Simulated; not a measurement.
# Pd4Lu4Pb2, r2SCAN: a self-consistent calculation at fixed positions

Program: an electronic-structure code (development build), plane waves with its own PAW datasets. The cell is strained, with displaced atoms. It was generated, and needn't be a real material.

## Input

Lengths are in Å, energies in eV and positions fractional. Keys for the starting density, mixing and convergence are left out.

```yaml
crystal:
  lattice:
    - [7.557254, 0.150313, -0.163334]
    - [0.150313, 7.765535, 0.003524]
    - [-0.075582, 0.001631, 3.394813]
  atoms:
    - { symbol: Pd, position: [0.377449, 0.866984, 0.952257] }
    - { symbol: Pd, position: [0.135445, 0.386629, 0.959203] }
    - { symbol: Pd, position: [0.622438, 0.110069, 0.047571] }
    - { symbol: Pd, position: [0.886665, 0.60641, 0.968969] }
    - { symbol: Lu, position: [0.179144, 0.675731, 0.519742] }
    - { symbol: Lu, position: [0.315885, 0.154556, 0.483349] }
    - { symbol: Lu, position: [0.827313, 0.338119, 0.504858] }
    - { symbol: Lu, position: [0.687191, 0.818438, 0.496103] }
    - { symbol: Pb, position: [0.005582, 0.989356, 0.974339] }
    - { symbol: Pb, position: [0.524431, 0.506132, 0.036809] }
kpoints:
  mp_grid: { grid: [3, 3, 5], shift: [0.0, 0.0, 0.5] }
magnetization:
  spin_polarized: false
scf:
  occupations: { method: fermi_dirac }
  lower_state_search: "off"
hamiltonian:
  pseudopotentials: { kind: paw }
  xc: r2scan
basis:
  ecutwfc: 500
```

## Result

- Free energy: -110767.1563 eV per cell, -11076.7156 eV per atom (its zero depends on the PAW datasets)
- Energy extrapolated to zero smearing: -110767.0917 eV per cell
- Valence electrons: 200
- k-points at the start of the run: 23
- Spin: not polarised

Electrons near each atom are the smooth valence density's integral over a sphere (radii in Å: Pd 1.40, Lu 1.40, Pb 1.40). The spheres may overlap, only waves up to 11 Å⁻¹ are summed, and the values aren't ionic charges.

| Atom | Electrons |
|---|---|
| Pd 1 | 17.59 |
| Pd 2 | 17.58 |
| Pd 3 | 17.48 |
| Pd 4 | 17.69 |
| Lu 5 | 23.05 |
| Lu 6 | 22.97 |
| Lu 7 | 23.00 |
| Lu 8 | 23.00 |
| Pb 9 | 12.22 |
| Pb 10 | 12.22 |

Long-wave Fourier components of the smooth valence density, as its integral over the cell times exp(-iG·r), in electrons:

| h k l | d, Å | Re | Im |
|---|---|---|---|
| 0 1 0 | 7.761 | -1.57 | 5.44 |
| 1 0 0 | 7.547 | 2.36 | -0.43 |
| 1 1 0 | 5.520 | -28.8 | -5.23 |
| 1 -1 0 | 5.308 | -29.0 | -3.40 |
| 0 2 0 | 3.881 | -14.9 | -0.68 |
| 2 0 0 | 3.774 | -30.5 | -2.08 |
| 1 2 0 | 3.507 | -19.7 | 5.32 |
| 2 1 0 | 3.447 | 14.1 | 1.16 |
| 1 -2 0 | 3.397 | 22.5 | -1.69 |
| 0 0 1 | 3.392 | -7.20 | 5.65 |
| 2 -1 0 | 3.342 | -16.0 | 0.89 |
| 1 0 -1 | 3.146 | -7.98 | -9.17 |
| 0 1 1 | 3.111 | -8.49 | -4.42 |
| 0 1 -1 | 3.106 | 5.51 | 3.42 |

This state isn't known to be the ground state.
